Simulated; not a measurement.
# Si3Pt2LaLiBO4, r2SCAN: a self-consistent calculation at fixed positions

Program: an electronic-structure code (development build), plane waves with its own PAW datasets. The cell is a stack of two films. It was generated, and needn't be a real material.

## Input

Lengths are in Å, energies in eV and positions fractional. Keys for the starting density, mixing and convergence are left out.

```yaml
crystal:
  lattice:
    - [4.258887, 0.18154, 0.020843]
    - [-0.18154, -4.414554, 0.047181]
    - [0.043769, -0.099076, 8.811914]
  atoms:
    - { symbol: Si, position: [0.336584, 0.601676, 0.195397] }
    - { symbol: Si, position: [0.845664, 0.083191, 0.462075] }
    - { symbol: Pt, position: [0.326798, 0.100498, 0.320423] }
    - { symbol: Pt, position: [0.838846, 0.589354, 0.341075] }
    - { symbol: La, position: [0.833496, 0.09881, 0.072653] }
    - { symbol: Li, position: [0.253037, 0.14415, 0.831615] }
    - { symbol: B, position: [0.239158, 0.623525, 0.629483] }
    - { symbol: O, position: [0.558477, 0.930295, 0.731047] }
    - { symbol: O, position: [0.031153, 0.782361, 0.935719] }
    - { symbol: O, position: [0.888374, 0.370458, 0.733269] }
    - { symbol: O, position: [0.46973, 0.491601, 0.924605] }
    - { symbol: Si, position: [0.761551, 0.636878, 0.813845] }
kpoints:
  mp_grid: { grid: [4, 4, 2], shift: [0.5, 0.0, 0.5] }
magnetization:
  spin_polarized: false
scf:
  occupations: { method: fermi_dirac, width: 0.0125 }
  lower_state_search: "off"
hamiltonian:
  pseudopotentials: { kind: paw }
  xc: r2scan
basis:
  ecutwfc: 500
```

## Result

- Free energy: -35893.0076 eV per cell, -2991.0840 eV per atom (its zero depends on the PAW datasets)
- Energy extrapolated to zero smearing: -35893.0075 eV per cell
- Valence electrons: 89
- k-points at the start of the run: 16
- Spin: not polarised

Electrons near each atom are the smooth valence density's integral over a sphere (radii in Å: Si 1.40, Pt 1.40, La 1.40, Li 1.40, B 1.15, O 0.95). The spheres may overlap, only waves up to 11 Å⁻¹ are summed, and the values aren't ionic charges.

| Atom | Electrons |
|---|---|
| Si 1 | 3.55 |
| Si 2 | 3.38 |
| Pt 3 | 17.23 |
| Pt 4 | 17.17 |
| La 5 | 8.40 |
| Li 6 | 3.71 |
| B 7 | 2.07 |
| O 8 | 5.68 |
| O 9 | 5.90 |
| O 10 | 5.86 |
| O 11 | 5.81 |
| Si 12 | 7.09 |

Long-wave Fourier components of the smooth valence density, as its integral over the cell times exp(-iG·r), in electrons:

| h k l | d, Å | Re | Im |
|---|---|---|---|
| 0 0 1 | 8.810 | 0.04 | -13.7 |
| 0 0 2 | 4.405 | -16.8 | 25.4 |
| 0 1 0 | 4.402 | 0.40 | 0.04 |
| 1 0 0 | 4.248 | 3.34 | 5.89 |
| 0 1 1 | 3.974 | -1.69 | -1.85 |
| 0 1 -1 | 3.903 | 3.63 | 4.03 |
| 1 0 1 | 3.843 | -2.38 | -2.12 |
| 1 0 -1 | 3.809 | 3.10 | 1.99 |
| 1 -1 0 | 3.193 | -0.52 | -17.4 |
| 0 1 2 | 3.150 | -4.62 | -1.51 |
| 0 1 -2 | 3.079 | 1.91 | 9.22 |
| 1 0 2 | 3.075 | 7.19 | 0.92 |
| 1 0 -2 | 3.041 | 1.31 | 0.43 |
| 1 -1 -1 | 3.010 | 22.4 | 13.5 |

This state isn't known to be the ground state.
